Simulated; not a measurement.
# YbGe2Pd2, PBEsol: a self-consistent calculation at fixed positions

Program: an electronic-structure code (development build), plane waves with its own PAW datasets. The cell is strained, with displaced atoms. It was generated, and needn't be a real material.

## Input

Lengths are in Å, energies in eV and positions fractional. Keys for the starting density, mixing and convergence are left out.

```yaml
crystal:
  lattice:
    - [0.010342, 4.343205, 0.05646]
    - [4.282852, 0.010342, -0.192208]
    - [2.370946, 2.110872, -5.072655]
  atoms:
    - { symbol: Yb, position: [0.938901, 0.958012, 0.98594] }
    - { symbol: Ge, position: [0.365313, 0.366958, 0.288521] }
    - { symbol: Ge, position: [0.618607, 0.637701, 0.682457] }
    - { symbol: Pd, position: [0.751934, 0.301801, 0.526719] }
    - { symbol: Pd, position: [0.22292, 0.757604, 0.511711] }
kpoints:
  mp_grid: { grid: [5, 5, 4], shift: [0.5, 0.0, 0.0] }
magnetization:
  spin_polarized: false
scf:
  occupations: { method: fermi_dirac, width: 0.0339 }
  lower_state_search: "off"
hamiltonian:
  pseudopotentials: { kind: paw }
  xc: pbesol
basis:
  ecutwfc: 420
```

## Result

- Free energy: -35998.3230 eV per cell, -7199.6646 eV per atom (its zero depends on the PAW datasets)
- Energy extrapolated to zero smearing: -35998.3133 eV per cell
- Valence electrons: 88
- k-points at the start of the run: 51
- Spin: not polarised

Electrons near each atom are the smooth valence density's integral over a sphere (radii in Å: Yb 1.40, Ge 1.40, Pd 1.40). The spheres may overlap, only waves up to 11 Å⁻¹ are summed, and the values aren't ionic charges.

| Atom | Electrons |
|---|---|
| Yb 1 | 21.99 |
| Ge 2 | 13.24 |
| Ge 3 | 13.97 |
| Pd 4 | 17.93 |
| Pd 5 | 17.75 |

Long-wave Fourier components of the smooth valence density, as its integral over the cell times exp(-iG·r), in electrons:

| h k l | d, Å | Re | Im |
|---|---|---|---|
| 0 0 1 | 4.988 | -17.7 | 4.76 |
| 0 1 1 | 4.059 | 11.8 | 4.19 |
| 1 0 0 | 4.021 | 4.51 | 6.52 |
| 1 0 1 | 3.943 | 3.13 | 7.37 |
| 0 1 0 | 3.804 | -0.22 | 5.78 |
| 1 1 1 | 3.054 | 8.87 | 18.8 |
| 1 -1 0 | 3.034 | 13.1 | -2.97 |
| 0 1 2 | 2.746 | 27.3 | 11.8 |
| 1 -1 -1 | 2.693 | 29.9 | 8.63 |
| 1 0 -1 | 2.675 | 30.0 | 3.59 |
| 1 1 2 | 2.659 | 19.2 | 2.14 |
| 1 0 2 | 2.607 | 33.5 | 11.4 |
| 1 1 0 | 2.554 | 29.9 | 6.67 |
| 0 1 -1 | 2.517 | 32.1 | 0.74 |

This state isn't known to be the ground state.
